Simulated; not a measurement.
# Ta4O10, a composed functional: a self-consistent calculation at fixed positions

Program: an electronic-structure code (development build), plane waves with its own PAW datasets. The cell is strained, with displaced atoms. It was generated, and needn't be a real material.

## Input

Lengths are in Å, energies in eV and positions fractional. Keys for the starting density, mixing and convergence are left out.

```yaml
crystal:
  lattice:
    - [6.38283356, 2.36915804, -0.03319884]
    - [6.42076181, -2.46906617, -0.04530291]
    - [1.39679206, -0.02400235, -5.40350632]
  atoms:
    - { symbol: Ta, position: [0.38532029, 0.89191417, 0.7362235] }
    - { symbol: Ta, position: [0.10499346, 0.61706045, 0.76002516] }
    - { symbol: Ta, position: [0.6107278, 0.11394455, 0.26803392] }
    - { symbol: Ta, position: [0.89919497, 0.38225142, 0.23959039] }
    - { symbol: O, position: [0.09875816, 0.9045848, 0.7478608] }
    - { symbol: O, position: [0.89134872, 0.10508668, 0.25607972] }
    - { symbol: O, position: [0.43396994, 0.34359665, 0.01764452] }
    - { symbol: O, position: [0.66556011, 0.55624839, 0.48670922] }
    - { symbol: O, position: [0.56347207, 0.65330108, 0.98822067] }
    - { symbol: O, position: [0.33980846, 0.43334862, 0.5142454] }
    - { symbol: O, position: [0.72983247, 0.86631208, 0.65007145] }
    - { symbol: O, position: [0.13009855, 0.27378176, 0.86570366] }
    - { symbol: O, position: [0.27741899, 0.12486391, 0.36363238] }
    - { symbol: O, position: [0.87119875, 0.72296616, 0.14170546] }
kpoints:
  mp_grid: { grid: [4, 4, 4], shift: [0.5, 0.0, 0.0] }
magnetization:
  spin_polarized: false
scf:
  occupations: { method: fermi_dirac }
  lower_state_search: "off"
hamiltonian:
  pseudopotentials: { kind: paw }
  xc:
    exchange: { pbe: { weight: 1.0, kappa: 0.665, mu: 0.1499 } }
    correlation: lda
basis:
  ecutwfc: 420
```

## Result

- Free energy: -45362.7740 eV per cell, -3240.1981 eV per atom (its zero depends on the PAW datasets)
- Energy extrapolated to zero smearing: -45362.7740 eV per cell
- Valence electrons: 112
- k-points at the start of the run: 32
- Spin: not polarised

Electrons near each atom are the smooth valence density's integral over a sphere (radii in Å: Ta 1.40, O 0.95). The spheres may overlap, only waves up to 11 Å⁻¹ are summed, and the values aren't ionic charges.

| Atom | Electrons |
|---|---|
| Ta 1 | 12.34 |
| Ta 2 | 12.45 |
| Ta 3 | 12.47 |
| Ta 4 | 12.46 |
| O 5 | 5.85 |
| O 6 | 5.87 |
| O 7 | 5.97 |
| O 8 | 5.98 |
| O 9 | 5.94 |
| O 10 | 5.99 |
| O 11 | 5.85 |
| O 12 | 5.80 |
| O 13 | 5.85 |
| O 14 | 5.79 |

Long-wave Fourier components of the smooth valence density, as its integral over the cell times exp(-iG·r), in electrons:

| h k l | d, Å | Re | Im |
|---|---|---|---|
| 1 1 0 | 6.188 | -10.7 | 0.02 |
| 0 0 1 | 5.395 | -0.67 | -0.02 |
| 1 1 1 | 4.707 | -0.05 | -0.21 |
| 0 1 0 | 4.527 | -1.12 | -0.74 |
| 1 0 0 | 4.485 | -0.38 | -0.06 |
| 0 1 1 | 3.649 | -28.5 | 1.00 |
| 1 1 -1 | 3.632 | -0.28 | -0.11 |
| 1 0 1 | 3.609 | 26.4 | 0.15 |
| 0 1 -1 | 3.311 | 19.4 | -0.11 |
| 1 0 -1 | 3.308 | -18.9 | -0.50 |
| 1 2 0 | 3.161 | 2.96 | -0.41 |
| 2 1 0 | 3.118 | 2.05 | 0.15 |
| 2 2 0 | 3.094 | -26.4 | -0.07 |
| 2 2 1 | 3.041 | 1.88 | -0.02 |

This state isn't known to be the ground state.
